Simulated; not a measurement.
# Cu2S2Br2, PBE with spin-orbit coupling: a self-consistent calculation at fixed positions

Program: an electronic-structure code (development build), plane waves with its own PAW datasets. The cell is a known structure type with other elements put in, at an estimated volume. It was generated, and needn't be a real material.

## Input

Lengths are in Å, energies in eV and positions fractional. Keys for the starting density, mixing and convergence are left out.

```yaml
crystal:
  lattice:
    - [4.12528047, 0.0, 0.0]
    - [0.0, 3.51809644, 0.0]
    - [0.0, 0.0, 8.75269533]
  atoms:
    - { symbol: Cu, position: [0.0, 0.5, 0.08], spin: 1, spin_axis: [0.0, 0.0, 1.0] }
    - { symbol: Cu, position: [0.5, 0.0, 0.92], spin: 1, spin_axis: [0.0, 0.0, 1.0] }
    - { symbol: S, position: [0.0, 0.0, 0.95] }
    - { symbol: S, position: [0.5, 0.5, 0.05] }
    - { symbol: Br, position: [0.0, 0.0, 0.33] }
    - { symbol: Br, position: [0.5, 0.5, 0.67] }
kpoints:
  mp_grid: { grid: [4, 5, 2], shift: [0.5, 0.0, 0.0] }
magnetization:
  noncollinear: true
  spin_orbit: true
scf:
  occupations: { method: fermi_dirac }
hamiltonian:
  pseudopotentials: { kind: paw_fr }
  xc: pbe
basis:
  ecutwfc: 420
```

## Result

- Free energy: -20619.8854 eV per cell, -3436.6476 eV per atom (its zero depends on the PAW datasets)
- Energy extrapolated to zero smearing: -20619.7982 eV per cell
- Valence electrons: 64
- k-points at the start of the run: 12
- Spin: spinor wavefunctions, with every site's spin moment under 0.01 μB

Electrons near each atom are the smooth valence density's integral over a sphere (radii in Å: Cu 1.40, S 1.32, Br 1.40). The spheres may overlap, only waves up to 11 Å⁻¹ are summed, and the values aren't ionic charges.

| Atom | Electrons |
|---|---|
| Cu 1 | 19.62 |
| Cu 2 | 19.62 |
| S 3 | 5.95 |
| S 4 | 5.95 |
| Br 5 | 5.91 |
| Br 6 | 5.91 |

Long-wave Fourier components of the smooth valence density, as its integral over the cell times exp(-iG·r), in electrons:

| h k l | d, Å | Re | Im |
|---|---|---|---|
| 0 0 1 | 8.753 | 36.1 | 0.00 |
| 0 0 2 | 4.376 | 19.2 | 0.00 |
| 1 0 1 | 3.732 | 0.00 | -19.8 |
| 1 0 -1 | 3.732 | 0.00 | 19.8 |
| 0 1 1 | 3.264 | 0.00 | 10.4 |
| 0 1 -1 | 3.264 | 0.00 | -10.4 |
| 1 0 2 | 3.002 | 0.00 | -16.8 |
| 1 0 -2 | 3.002 | 0.00 | 16.8 |
| 0 0 3 | 2.918 | 10.3 | 0.00 |
| 0 1 2 | 2.742 | 0.00 | 29.9 |
| 0 1 -2 | 2.742 | 0.00 | -29.9 |
| 1 1 0 | 2.677 | -18.7 | 0.00 |
| 1 -1 0 | 2.677 | -18.7 | 0.00 |
| 1 1 1 | 2.560 | -21.7 | 0.00 |

This state isn't known to be the ground state.
